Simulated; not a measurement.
# Ce3Tl, PBE: a self-consistent calculation at fixed positions

Program: an electronic-structure code (development build), plane waves with its own PAW datasets. The cell is strained, with displaced atoms. It was generated, and needn't be a real material.

## Input

Lengths are in Å, energies in eV and positions fractional. Keys for the starting density, mixing and convergence are left out.

```yaml
crystal:
  lattice:
    - [5.078507, 0.036463, 0.118633]
    - [0.036463, 5.086086, 0.03463]
    - [0.118633, 0.03463, 4.923594]
  atoms:
    - { symbol: Ce, position: [0.002932, 0.494225, 0.509339] }
    - { symbol: Ce, position: [0.504442, 0.995616, 0.500724] }
    - { symbol: Ce, position: [0.49689, 0.508131, 0.009288] }
    - { symbol: Tl, position: [0.989972, 0.983254, 0.015694] }
kpoints:
  mp_grid: { grid: [4, 4, 4], shift: [0.5, 0.0, 0.0] }
magnetization:
  spin_polarized: false
scf:
  occupations: { method: fermi_dirac }
  lower_state_search: "off"
hamiltonian:
  pseudopotentials: { kind: paw }
  xc: pbe
basis:
  ecutwfc: 420
```

## Result

- Free energy: -31171.3436 eV per cell, -7792.8359 eV per atom (its zero depends on the PAW datasets)
- Energy extrapolated to zero smearing: -31171.0076 eV per cell
- Valence electrons: 49
- k-points at the start of the run: 32
- Spin: not polarised

Electrons near each atom are the smooth valence density's integral over a sphere (radii in Å: Ce 1.40, Tl 1.40). The spheres may overlap, only waves up to 11 Å⁻¹ are summed, and the values aren't ionic charges.

| Atom | Electrons |
|---|---|
| Ce 1 | 9.37 |
| Ce 2 | 9.37 |
| Ce 3 | 9.39 |
| Tl 4 | 11.36 |

Long-wave Fourier components of the smooth valence density, as the integral over the cell of the density times exp(-iG·r), in electrons:

| h k l | d, Å | Re | Im |
|---|---|---|---|
| 0 1 0 | 5.085 | 1.90 | 1.45 |
| 1 0 0 | 5.074 | 1.92 | 0.56 |
| 0 0 1 | 4.919 | 1.93 | -0.97 |
| 1 0 1 | 3.618 | 2.36 | 0.20 |
| 1 1 0 | 3.617 | 2.25 | 1.09 |
| 1 -1 0 | 3.567 | 2.38 | 0.72 |
| 0 1 1 | 3.559 | 2.41 | 0.42 |
| 0 1 -1 | 3.512 | 2.21 | 1.95 |
| 1 0 -1 | 3.451 | 2.33 | 0.49 |
| 1 1 1 | 2.976 | 20.2 | -0.13 |
| 1 -1 1 | 2.921 | 19.5 | -1.63 |
| 1 1 -1 | 2.856 | 18.6 | 2.15 |
| 1 -1 -1 | 2.856 | 18.8 | 0.71 |
| 0 2 0 | 2.543 | 15.3 | 1.24 |

This state isn't known to be the ground state. Spin polarisation was switched off, and a magnetic state may lie much lower.
